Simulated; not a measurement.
# Hf4Au2, a composed functional: a self-consistent calculation at fixed positions

Program: an electronic-structure code (development build), plane waves with its own PAW datasets. The cell is disordered. It was generated, and needn't be a real material.

## Input

Lengths are in Å, energies in eV and positions fractional. Keys for the starting density, mixing and convergence are left out.

```yaml
crystal:
  lattice:
    - [5.180513, -0.286289, -0.283651]
    - [-0.048458, 5.494392, -0.855537]
    - [0.210618, 0.496001, 4.664099]
  atoms:
    - { symbol: Hf, position: [0.472325, 0.507988, 0.817813] }
    - { symbol: Hf, position: [0.842866, 0.498051, 0.310326] }
    - { symbol: Hf, position: [0.688025, 0.940944, 0.558347] }
    - { symbol: Hf, position: [0.200335, 0.138038, 0.42816] }
    - { symbol: Au, position: [0.596254, 0.100327, 0.062655] }
    - { symbol: Au, position: [0.036926, 0.846224, 0.965697] }
kpoints:
  mp_grid: { grid: [4, 3, 4], shift: [0.5, 0.0, 0.0] }
magnetization:
  spin_polarized: false
scf:
  occupations: { method: fermi_dirac }
  lower_state_search: "off"
hamiltonian:
  pseudopotentials: { kind: paw }
  xc: { exchange: rpw86, correlation: pbe }
basis:
  ecutwfc: 420
```

## Result

- Free energy: -89625.9065 eV per cell, -14937.6511 eV per atom (its zero depends on the PAW datasets)
- Energy extrapolated to zero smearing: -89625.8031 eV per cell
- Valence electrons: 142
- k-points at the start of the run: 24
- Spin: not polarised

Electrons near each atom are the smooth valence density's integral over a sphere (radii in Å: Hf 1.40, Au 1.40). The spheres may overlap, only waves up to 11 Å⁻¹ are summed, and the values aren't ionic charges.

| Atom | Electrons |
|---|---|
| Hf 1 | 23.95 |
| Hf 2 | 24.07 |
| Hf 3 | 24.36 |
| Hf 4 | 24.11 |
| Au 5 | 18.24 |
| Au 6 | 17.98 |

Long-wave Fourier components of the smooth valence density, as its integral over the cell times exp(-iG·r), in electrons:

| h k l | d, Å | Re | Im |
|---|---|---|---|
| 0 1 0 | 5.546 | 12.9 | -4.39 |
| 1 0 0 | 5.188 | -8.86 | 19.6 |
| 0 0 1 | 4.689 | -9.59 | -4.69 |
| 1 -1 0 | 3.898 | 17.5 | -13.2 |
| 1 1 0 | 3.688 | -9.30 | 5.50 |
| 0 1 -1 | 3.672 | 4.15 | 11.9 |
| 1 0 -1 | 3.510 | -14.5 | 21.5 |
| 0 1 1 | 3.496 | -26.4 | 9.42 |
| 1 0 1 | 3.448 | -0.55 | -28.3 |
| 1 -1 1 | 3.030 | -34.2 | 8.39 |
| 1 -1 -1 | 2.966 | 13.4 | -36.7 |
| 1 1 -1 | 2.966 | 58.4 | -1.72 |
| 1 1 1 | 2.836 | 10.5 | 50.6 |
| 0 2 0 | 2.773 | 41.6 | -6.58 |

This state isn't known to be the ground state.
